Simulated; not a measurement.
# O4BrGdBi2, r2SCAN: a self-consistent calculation at fixed positions

Program: an electronic-structure code (development build), plane waves with its own PAW datasets. The cell is strained, with displaced atoms. It was generated, and needn't be a real material.

## Input

Lengths are in Å, energies in eV and positions fractional. Keys for the starting density, mixing and convergence are left out.

```yaml
crystal:
  lattice:
    - [3.825442, 0.000262, 0.00507]
    - [0.000262, 3.827518, -0.001504]
    - [0.011936, -0.003541, 9.002827]
  atoms:
    - { symbol: O, position: [0.493946, 0.007761, 0.853986] }
    - { symbol: O, position: [0.995762, 0.502302, 0.851261] }
    - { symbol: O, position: [0.481674, 0.99908, 0.154203] }
    - { symbol: O, position: [0.997731, 0.494638, 0.14971] }
    - { symbol: Br, position: [0.997846, 0.004537, 0.49723] }
    - { symbol: Gd, position: [0.999509, 0.003315, 0.001302] }
    - { symbol: Bi, position: [0.492833, 0.504449, 0.731976] }
    - { symbol: Bi, position: [0.490437, 0.486694, 0.269667] }
kpoints:
  mp_grid: { grid: [5, 5, 2], shift: [0.0, 0.0, 0.5] }
magnetization:
  spin_polarized: false
scf:
  occupations: { method: fermi_dirac, width: 0.0175 }
  lower_state_search: standard
hamiltonian:
  pseudopotentials: { kind: paw }
  xc: r2scan
basis:
  ecutwfc: 500
```

## Result

- Free energy: -39233.1510 eV per cell, -4904.1439 eV per atom (its zero depends on the PAW datasets)
- Energy extrapolated to zero smearing: -39233.1445 eV per cell
- Valence electrons: 79
- k-points at the start of the run: 25
- Spin: not polarised

Electrons near each atom are the smooth valence density's integral over a sphere (radii in Å: O 0.95, Br 1.40, Gd 1.40, Bi 1.40). The spheres may overlap, only waves up to 11 Å⁻¹ are summed, and the values aren't ionic charges.

| Atom | Electrons |
|---|---|
| O 1 | 5.77 |
| O 2 | 5.77 |
| O 3 | 5.78 |
| O 4 | 5.78 |
| Br 5 | 6.12 |
| Gd 6 | 15.95 |
| Bi 7 | 12.78 |
| Bi 8 | 12.81 |

Long-wave Fourier components of the smooth valence density, as its integral over the cell times exp(-iG·r), in electrons:

| h k l | d, Å | Re | Im |
|---|---|---|---|
| 0 0 1 | 9.003 | 20.8 | -0.44 |
| 0 0 2 | 4.501 | -9.01 | 0.36 |
| 0 1 0 | 3.828 | -2.62 | -1.22 |
| 1 0 0 | 3.825 | -2.57 | -1.49 |
| 1 0 1 | 3.524 | 10.0 | -0.28 |
| 0 1 -1 | 3.523 | 11.4 | 0.07 |
| 0 1 1 | 3.521 | 9.41 | -0.61 |
| 1 0 -1 | 3.517 | 11.0 | -0.15 |
| 0 0 3 | 3.001 | -4.08 | 0.25 |
| 1 0 2 | 2.919 | 27.5 | 0.63 |
| 0 1 -2 | 2.917 | 27.4 | 0.28 |
| 0 1 2 | 2.915 | 27.9 | 0.07 |
| 1 0 -2 | 2.911 | 28.1 | 1.39 |
| 1 1 0 | 2.706 | 8.85 | 0.18 |

This state isn't known to be the ground state.
